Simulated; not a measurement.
# C8Pr8, PBE +U: a self-consistent calculation at fixed positions

Program: an electronic-structure code (development build), plane waves with its own PAW datasets. The cell is a known structure type with other elements put in, then strained and with its atoms displaced. It was generated, and needn't be a real material.

## Input

Lengths are in Å, energies in eV and positions fractional. Keys for the starting density, mixing and convergence are left out.

```yaml
crystal:
  lattice:
    - [0.219258, 7.577917, 0.004513]
    - [7.547186, 0.219258, -0.068823]
    - [3.947901, 3.894347, -7.117186]
  atoms:
    - { symbol: C, position: [0.336219, 0.314613, 0.477508] }
    - { symbol: C, position: [0.0601, 0.437175, 0.986528] }
    - { symbol: C, position: [0.179937, 0.187295, 0.508503] }
    - { symbol: C, position: [0.936636, 0.553681, 0.000426] }
    - { symbol: C, position: [0.430014, 0.947405, 0.993682] }
    - { symbol: C, position: [0.681652, 0.827578, 0.488516] }
    - { symbol: C, position: [0.55495, 0.042419, 0.002752] }
    - { symbol: C, position: [0.794712, 0.713763, 0.496547] }
    - { symbol: Pr, position: [0.914828, 0.354016, 0.769028] }
    - { symbol: Pr, position: [0.125028, 0.562289, 0.249241] }
    - { symbol: Pr, position: [0.31383, 0.88098, 0.766931] }
    - { symbol: Pr, position: [0.639217, 0.186419, 0.251414] }
    - { symbol: Pr, position: [0.812722, 0.874022, 0.75185] }
    - { symbol: Pr, position: [0.623458, 0.676889, 0.269803] }
    - { symbol: Pr, position: [0.457192, 0.369943, 0.747487] }
    - { symbol: Pr, position: [0.138619, 0.052098, 0.249258] }
kpoints:
  mp_grid: { grid: [3, 3, 3], shift: [0.0, 0.0, 0.5] }
magnetization:
  spin_polarized: false
scf:
  occupations: { method: fermi_dirac }
hamiltonian:
  pseudopotentials: { kind: paw }
  xc: pbe
  hubbard:
    projectors: all-electron-ortho-atomic
    sites: [{ species: Pr, l: f, u_eff: 5.99 }]
basis:
  ecutwfc: 420
```

## Result

- Free energy: -57460.6150 eV per cell, -3591.2884 eV per atom (its zero depends on the PAW datasets)
- Energy extrapolated to zero smearing: -57460.3542 eV per cell
- Valence electrons: 136
- k-points at the start of the run: 14
- Spin: not polarised

Electrons near each atom are the smooth valence density's integral over a sphere (radii in Å: C 1.06, Pr 1.40). The spheres may overlap, only waves up to 11 Å⁻¹ are summed, and the values aren't ionic charges.

| Atom | Electrons |
|---|---|
| C 1 | 3.83 |
| C 2 | 4.16 |
| C 3 | 3.82 |
| C 4 | 4.18 |
| C 5 | 4.17 |
| C 6 | 4.40 |
| C 7 | 4.14 |
| C 8 | 4.36 |
| Pr 9 | 10.31 |
| Pr 10 | 10.30 |
| Pr 11 | 10.31 |
| Pr 12 | 10.32 |
| Pr 13 | 10.29 |
| Pr 14 | 10.31 |
| Pr 15 | 10.32 |
| Pr 16 | 10.31 |

Eigenvalues of the Hubbard occupation matrices (for one spin):

- Pr 9 4f: 0.00 0.00 0.00 0.01 0.01 0.01 0.99
- Pr 10 4f: 0.00 0.00 0.00 0.01 0.01 0.01 0.99
- Pr 11 4f: 0.00 0.00 0.00 0.01 0.01 0.01 0.99
- Pr 12 4f: 0.00 0.00 0.01 0.01 0.01 0.01 0.99
- Pr 13 4f: 0.00 0.00 0.00 0.01 0.01 0.01 0.99
- Pr 14 4f: 0.00 0.00 0.00 0.01 0.01 0.01 0.99
- Pr 15 4f: 0.00 0.00 0.01 0.01 0.01 0.01 0.99
- Pr 16 4f: 0.00 0.00 0.00 0.01 0.01 0.01 0.99

Long-wave Fourier components of the smooth valence density, as its integral over the cell times exp(-iG·r), in electrons:

| h k l | d, Å | Re | Im |
|---|---|---|---|
| 0 0 1 | 7.084 | 1.10 | -0.34 |
| 0 1 1 | 6.705 | 1.95 | 0.70 |
| 1 0 0 | 6.681 | -2.07 | 2.71 |
| 1 0 1 | 6.670 | 0.24 | -2.53 |
| 0 1 0 | 6.604 | 2.21 | -1.03 |
| 1 1 1 | 5.502 | 0.65 | -0.55 |
| 1 -1 0 | 5.192 | -1.23 | -1.93 |
| 1 1 2 | 4.371 | -19.9 | -1.03 |
| 1 1 0 | 4.321 | -17.5 | -1.66 |
| 1 -1 -1 | 4.216 | -24.2 | -0.51 |
| 1 -1 1 | 4.160 | -22.9 | -1.27 |
| 0 1 2 | 4.035 | -1.59 | 0.00 |
| 1 0 -1 | 4.010 | 3.88 | -1.22 |
| 1 0 2 | 4.003 | -0.79 | -2.28 |

This state isn't known to be the ground state.
